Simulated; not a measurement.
# Tl2K2O2, PBE: a self-consistent calculation at fixed positions

Program: an electronic-structure code (development build), plane waves with its own PAW datasets. The cell is strained, with displaced atoms. It was generated, and needn't be a real material.

## Input

Lengths are in Å, energies in eV and positions fractional. Keys for the starting density, mixing and convergence are left out.

```yaml
crystal:
  lattice:
    - [0.015017, 3.720741, -0.001065]
    - [6.482623, -1.833683, 0.0366]
    - [1.766834, 0.009177, -5.992366]
  atoms:
    - { symbol: Tl, position: [0.368738, 0.728099, 0.869248] }
    - { symbol: Tl, position: [0.647255, 0.238561, 0.157366] }
    - { symbol: K, position: [0.162957, 0.272949, 0.662506] }
    - { symbol: K, position: [0.833131, 0.765552, 0.3666] }
    - { symbol: O, position: [0.714746, 0.466677, 0.778449] }
    - { symbol: O, position: [0.309827, 0.51408, 0.242545] }
kpoints:
  mp_grid: { grid: [5, 3, 3], shift: [0.5, 0.0, 0.0] }
magnetization:
  spin_polarized: false
scf:
  occupations: { method: fermi_dirac }
  lower_state_search: "off"
hamiltonian:
  pseudopotentials: { kind: paw }
  xc: pbe
basis:
  ecutwfc: 420
```

## Result

- Free energy: -27098.9159 eV per cell, -4516.4860 eV per atom (its zero depends on the PAW datasets)
- Energy extrapolated to zero smearing: -27098.9157 eV per cell
- Valence electrons: 56
- k-points at the start of the run: 23
- Spin: not polarised

Electrons near each atom are the smooth valence density's integral over a sphere (radii in Å: Tl 1.40, K 1.40, O 0.95). The spheres may overlap, only waves up to 11 Å⁻¹ are summed, and the values aren't ionic charges.

| Atom | Electrons |
|---|---|
| Tl 1 | 11.21 |
| Tl 2 | 11.20 |
| K 3 | 7.95 |
| K 4 | 7.89 |
| O 5 | 5.52 |
| O 6 | 5.49 |

Long-wave Fourier components of the smooth valence density, as the integral over the cell of the density times exp(-iG·r), in electrons:

| h k l | d, Å | Re | Im |
|---|---|---|---|
| 0 1 0 | 6.235 | -12.5 | -0.73 |
| 0 0 1 | 6.002 | 5.63 | -0.34 |
| 0 1 1 | 5.087 | -4.67 | -2.73 |
| 0 1 -1 | 3.826 | 0.83 | 2.44 |
| 1 0 0 | 3.573 | -7.56 | 0.84 |
| 1 -1 0 | 3.558 | -0.88 | 3.00 |
| 1 0 1 | 3.184 | -2.08 | 0.59 |
| 1 -1 -1 | 3.172 | -9.10 | 0.39 |
| 0 2 1 | 3.147 | -4.51 | -3.14 |
| 0 2 0 | 3.118 | -15.3 | 0.62 |
| 0 1 2 | 3.056 | -13.8 | 3.12 |
| 0 0 2 | 3.001 | -15.2 | 2.27 |
| 1 0 -1 | 2.967 | -15.4 | -1.57 |
| 1 -1 1 | 2.960 | -13.5 | 0.95 |

This state isn't known to be the ground state.
